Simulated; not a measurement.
# SnAuMgZnBr2, a composed functional: a self-consistent calculation at fixed positions

Program: an electronic-structure code (development build), plane waves with its own PAW datasets. The cell is a stack of two films. It was generated, and needn't be a real material.

## Input

Lengths are in Å, energies in eV and positions fractional. Keys for the starting density, mixing and convergence are left out.

```yaml
crystal:
  lattice:
    - [4.156504, -0.134683, 0.050616]
    - [-1.961613, -3.665384, 0.056733]
    - [0.121363, -0.227141, 10.273172]
  atoms:
    - { symbol: Sn, position: [0.835764, 0.964108, 0.10883] }
    - { symbol: Au, position: [0.4829, 0.287024, 0.209315] }
    - { symbol: Mg, position: [0.157967, 0.629918, 0.317025] }
    - { symbol: Zn, position: [0.696377, 0.396021, 0.533482] }
    - { symbol: Br, position: [0.686739, 0.368079, 0.930526] }
    - { symbol: Br, position: [0.026459, 0.048633, 0.661979] }
kpoints:
  mp_grid: { grid: [5, 5, 2], shift: [0.5, 0.0, 0.0] }
magnetization:
  spin_polarized: false
scf:
  occupations: { method: fermi_dirac }
  lower_state_search: "off"
hamiltonian:
  pseudopotentials: { kind: paw }
  xc:
    exchange: { pbe: { weight: 1.0, kappa: 0.973, mu: 0.257 } }
    correlation: { pbe: { weight: 1.0, beta: 0.038 } }
basis:
  ecutwfc: 420
```

## Result

- Free energy: -30222.4372 eV per cell, -5037.0729 eV per atom (its zero depends on the PAW datasets)
- Energy extrapolated to zero smearing: -30222.4051 eV per cell
- Valence electrons: 69
- k-points at the start of the run: 26
- Spin: not polarised

Electrons near each atom are the smooth valence density's integral over a sphere (radii in Å: Sn 1.40, Au 1.40, Mg 1.40, Zn 1.40, Br 1.40). The spheres may overlap, only waves up to 11 Å⁻¹ are summed, and the values aren't ionic charges.

| Atom | Electrons |
|---|---|
| Sn 1 | 12.33 |
| Au 2 | 18.13 |
| Mg 3 | 9.00 |
| Zn 4 | 10.93 |
| Br 5 | 6.07 |
| Br 6 | 6.02 |

Long-wave Fourier components of the smooth valence density, as its integral over the cell times exp(-iG·r), in electrons:

| h k l | d, Å | Re | Im |
|---|---|---|---|
| 0 0 1 | 10.264 | 2.10 | -23.9 |
| 0 0 2 | 5.132 | -6.96 | -17.2 |
| 1 0 0 | 3.726 | -5.21 | 12.0 |
| 0 1 0 | 3.724 | -5.51 | -15.4 |
| 0 1 1 | 3.550 | 8.26 | 2.15 |
| 1 0 1 | 3.549 | -6.51 | 11.3 |
| 1 -1 0 | 3.532 | 2.62 | -16.2 |
| 1 0 -1 | 3.457 | 3.13 | -4.70 |
| 0 1 -1 | 3.454 | 14.1 | -2.78 |
| 0 0 3 | 3.421 | -9.03 | 12.7 |
| 1 -1 -1 | 3.341 | 12.2 | 6.25 |
| 1 -1 1 | 3.338 | 4.52 | 6.94 |
| 0 1 2 | 3.078 | -10.4 | -10.4 |
| 1 0 2 | 3.076 | 15.5 | 18.1 |

This state isn't known to be the ground state.
